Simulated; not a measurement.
# S4C4H4Ag4, r2SCAN: a self-consistent calculation at fixed positions

Program: an electronic-structure code (development build), plane waves with its own PAW datasets. The cell is a known structure type with other elements put in, at an estimated volume. It was generated, and needn't be a real material.

## Input

Lengths are in Å, energies in eV and positions fractional. Keys for the starting density, mixing and convergence are left out.

```yaml
crystal:
  lattice:
    - [4.090363, 0.0, 0.0]
    - [0.0, 7.055701, 0.0]
    - [0.0, 0.0, 11.239233]
  atoms:
    - { symbol: S, position: [0.0, 0.525, 0.239] }
    - { symbol: S, position: [0.5, 0.975, 0.739] }
    - { symbol: S, position: [0.0, 0.475, 0.761] }
    - { symbol: S, position: [0.5, 0.025, 0.261] }
    - { symbol: C, position: [0.0, 0.656, 0.106] }
    - { symbol: C, position: [0.5, 0.844, 0.606] }
    - { symbol: C, position: [0.0, 0.344, 0.894] }
    - { symbol: C, position: [0.5, 0.156, 0.394] }
    - { symbol: H, position: [0.0, 0.758, 0.029] }
    - { symbol: H, position: [0.5, 0.742, 0.529] }
    - { symbol: H, position: [0.0, 0.242, 0.971] }
    - { symbol: H, position: [0.5, 0.258, 0.471] }
    - { symbol: Ag, position: [0.0, 0.1718, 0.1434] }
    - { symbol: Ag, position: [0.5, 0.3282, 0.6434] }
    - { symbol: Ag, position: [0.0, 0.8282, 0.8566] }
    - { symbol: Ag, position: [0.5, 0.6718, 0.3566] }
kpoints:
  mp_grid: { grid: [5, 3, 2], shift: [0.5, 0.5, 0.5] }
magnetization:
  spin_polarized: false
scf:
  occupations: { method: fermi_dirac }
  lower_state_search: "off"
hamiltonian:
  pseudopotentials: { kind: paw }
  xc: r2scan
basis:
  ecutwfc: 500
```

## Result

- Free energy: -35089.8478 eV per cell, -2193.1155 eV per atom (its zero depends on the PAW datasets)
- Energy extrapolated to zero smearing: -35089.6913 eV per cell
- Valence electrons: 120
- k-points at the start of the run: 6
- Spin: not polarised

Electrons near each atom are the smooth valence density's integral over a sphere (radii in Å: S 1.32, C 1.06, H 0.66, Ag 1.40). The spheres may overlap, only waves up to 11 Å⁻¹ are summed, and the values aren't ionic charges.

| Atom | Electrons |
|---|---|
| S 1 | 5.41 |
| S 2 | 5.41 |
| S 3 | 5.41 |
| S 4 | 5.41 |
| C 5 | 3.70 |
| C 6 | 3.70 |
| C 7 | 3.70 |
| C 8 | 3.70 |
| H 9 | 0.79 |
| H 10 | 0.79 |
| H 11 | 0.79 |
| H 12 | 0.79 |
| Ag 13 | 17.92 |
| Ag 14 | 17.92 |
| Ag 15 | 17.92 |
| Ag 16 | 17.92 |

Long-wave Fourier components of the smooth valence density, as its integral over the cell times exp(-iG·r), in electrons:

| h k l | d, Å | Re | Im |
|---|---|---|---|
| 0 1 1 | 5.976 | 12.4 | 0.00 |
| 0 1 -1 | 5.976 | 12.4 | 0.00 |
| 0 0 2 | 5.620 | -27.4 | 0.00 |
| 0 1 2 | 4.396 | -41.6 | 0.00 |
| 0 1 -2 | 4.396 | 41.6 | 0.00 |
| 1 0 1 | 3.844 | 48.8 | 0.00 |
| 1 0 -1 | 3.844 | 48.8 | 0.00 |
| 1 1 0 | 3.539 | 8.19 | 0.00 |
| 1 -1 0 | 3.539 | 8.19 | 0.00 |
| 0 2 0 | 3.528 | -25.3 | 0.00 |
| 1 1 1 | 3.375 | -30.1 | 0.00 |
| 1 1 -1 | 3.375 | 30.1 | 0.00 |
| 1 -1 1 | 3.375 | 30.1 | 0.00 |
| 1 -1 -1 | 3.375 | -30.1 | 0.00 |

This state isn't known to be the ground state.
